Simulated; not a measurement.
# Co4Tb2B4, r2SCAN +U: a self-consistent calculation at fixed positions

Program: an electronic-structure code (development build), plane waves with its own PAW datasets. The cell matches entry 1511007 of the Crystallography Open Database, at 1.024 times its volume per atom.

## Input

Lengths are in Å, energies in eV and positions fractional. Keys for the starting density, mixing and convergence are left out.

```yaml
crystal:
  lattice:
    - [-1.79261496, 1.79261496, 4.74687668]
    - [3.58522993, -3.58522993, 9.49375336]
    - [1.79261496, 1.79261496, -4.74687668]
  atoms:
    - { symbol: Co, position: [0.75, 0.125, 0.5], spin: 3.0 }
    - { symbol: Co, position: [0.75, 0.625, 0.5], spin: 3.0 }
    - { symbol: Co, position: [0.25, 0.375, 0.5], spin: 3.0 }
    - { symbol: Co, position: [0.25, 0.875, 0.5], spin: 3.0 }
    - { symbol: Tb, position: [0.0, 0.0, 0.0], spin: 6.0 }
    - { symbol: Tb, position: [0.0, 0.5, 0.0], spin: 6.0 }
    - { symbol: B, position: [0.375, 0.1875, 0.0] }
    - { symbol: B, position: [0.375, 0.6875, 0.0] }
    - { symbol: B, position: [0.625, 0.3125, 0.0] }
    - { symbol: B, position: [0.625, 0.8125, 0.0] }
kpoints:
  mp_grid: { grid: [5, 3, 7], shift: [0.5, 0.5, 0.5] }
magnetization:
  spin_polarized: true
scf:
  occupations: { method: fermi_dirac }
hamiltonian:
  pseudopotentials: { kind: paw }
  xc: r2scan
  hubbard:
    projectors: all-electron-ortho-atomic
    sites: [{ species: Tb, l: f, u_eff: 5.78 }]
basis:
  ecutwfc: 500
```

## Result

- Free energy: -41069.4894 eV per cell, -4106.9489 eV per atom (its zero depends on the PAW datasets)
- Energy extrapolated to zero smearing: -41069.3943 eV per cell
- Valence electrons: 118
- k-points at the start of the run: 53
- Spin: collinear
- Total spin moment of the cell: about 12.4 μB

Electrons near each atom are the smooth valence density's integral over a sphere (radii in Å: Co 1.39, Tb 1.40, B 1.15). The spheres may overlap, only waves up to 11 Å⁻¹ are summed, and the values aren't ionic charges. The spin moments are the program's own, from other spheres that don't overlap.

| Atom | Electrons | Spin moment, μB |
|---|---|---|
| Co 1 | 17.18 | -0.04 |
| Co 2 | 17.18 | -0.04 |
| Co 3 | 17.18 | -0.04 |
| Co 4 | 17.18 | -0.04 |
| Tb 5 | 16.76 | 6.08 |
| Tb 6 | 16.76 | 6.08 |
| B 7 | 2.79 | -0.01 |
| B 8 | 2.79 | -0.01 |
| B 9 | 2.79 | -0.01 |
| B 10 | 2.79 | -0.01 |

Long-wave Fourier components of the smooth valence density, as its integral over the cell times exp(-iG·r), in electrons:

| h k l | d, Å | Re | Im |
|---|---|---|---|
| 1 2 -1 | 4.747 | -29.8 | 0.00 |
| 0 2 0 | 3.354 | 20.4 | 0.00 |
| 1 0 -1 | 3.354 | 20.4 | 0.00 |
| 0 2 -1 | 3.354 | 20.4 | 0.00 |
| 1 0 0 | 3.354 | 20.4 | 0.00 |
| 1 -2 0 | 2.535 | -21.9 | 0.00 |
| 0 0 1 | 2.535 | -21.9 | 0.00 |
| 2 4 -2 | 2.373 | 58.6 | 0.00 |
| 1 4 -1 | 2.373 | 21.0 | 0.00 |
| 2 2 -2 | 2.373 | 21.0 | 0.00 |
| 1 4 -2 | 2.373 | 20.9 | 0.00 |
| 2 2 -1 | 2.373 | 20.9 | 0.00 |
| 0 4 -1 | 2.236 | 59.2 | 0.00 |
| 1 2 0 | 2.236 | 59.2 | 0.00 |

This state isn't known to be the ground state. An open f shell has many self-consistent states, and a run often ends in a higher one.
